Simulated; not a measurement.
# P2Ni2Y, PBE with spin-orbit coupling: a self-consistent calculation at fixed positions

Program: an electronic-structure code (development build), plane waves with its own PAW datasets. The cell is strained, with displaced atoms. It was generated, and needn't be a real material.

## Input

Lengths are in Å, energies in eV and positions fractional. Keys for the starting density, mixing and convergence are left out.

```yaml
crystal:
  lattice:
    - [-0.018694, 3.96486, -0.002711]
    - [3.968582, -0.018694, -0.047665]
    - [2.032577, 1.976361, -4.82059]
  atoms:
    - { symbol: P, position: [0.37016, 0.372873, 0.255655] }
    - { symbol: P, position: [0.612288, 0.626519, 0.751796] }
    - { symbol: Ni, position: [0.753065, 0.250466, 0.495917], spin: 2, spin_axis: [0.36345, 0.3534, -0.86198] }
    - { symbol: Ni, position: [0.251053, 0.764503, 0.495349], spin: 2, spin_axis: [0.36345, 0.3534, -0.86198] }
    - { symbol: "Y", position: [0.994926, 0.003538, 0.003798] }
kpoints:
  mp_grid: { grid: [5, 5, 4], shift: [0.0, 0.0, 0.0] }
magnetization:
  noncollinear: true
  spin_orbit: true
scf:
  occupations: { method: fermi_dirac }
hamiltonian:
  pseudopotentials: { kind: paw_fr }
  xc: pbe
basis:
  ecutwfc: 420
```

## Result

- Free energy: -17045.8599 eV per cell, -3409.1720 eV per atom (its zero depends on the PAW datasets)
- Energy extrapolated to zero smearing: -17045.8259 eV per cell
- Valence electrons: 57
- k-points at the start of the run: 100
- Spin: spinor wavefunctions, with every site's spin moment under 0.01 μB

Electrons near each atom are the smooth valence density's integral over a sphere (radii in Å: P 1.39, Ni 1.38, Y 1.40). The spheres may overlap, only waves up to 11 Å⁻¹ are summed, and the values aren't ionic charges.

| Atom | Electrons |
|---|---|
| P 1 | 4.91 |
| P 2 | 4.82 |
| Ni 3 | 17.98 |
| Ni 4 | 17.99 |
| Y 5 | 8.90 |

Long-wave Fourier components of the smooth valence density, as the integral over the cell of the density times exp(-iG·r), in electrons:

| h k l | d, Å | Re | Im |
|---|---|---|---|
| 0 0 1 | 4.794 | -24.2 | -1.07 |
| 0 1 1 | 3.698 | 1.62 | -0.20 |
| 1 0 1 | 3.666 | 2.77 | -0.07 |
| 1 0 0 | 3.662 | 2.98 | 0.00 |
| 0 1 0 | 3.635 | 4.22 | -0.21 |
| 1 -1 0 | 2.818 | -18.6 | -0.47 |
| 1 1 1 | 2.791 | -18.6 | 0.90 |
| 0 1 2 | 2.519 | 6.74 | -0.36 |
| 1 0 2 | 2.490 | 5.90 | -0.05 |
| 1 0 -1 | 2.486 | 5.42 | 0.35 |
| 0 1 -1 | 2.460 | 4.33 | 0.13 |
| 1 -1 -1 | 2.446 | 28.3 | 0.47 |
| 1 1 2 | 2.431 | 28.1 | -0.28 |
| 1 -1 1 | 2.413 | 27.8 | 1.60 |

This state isn't known to be the ground state.
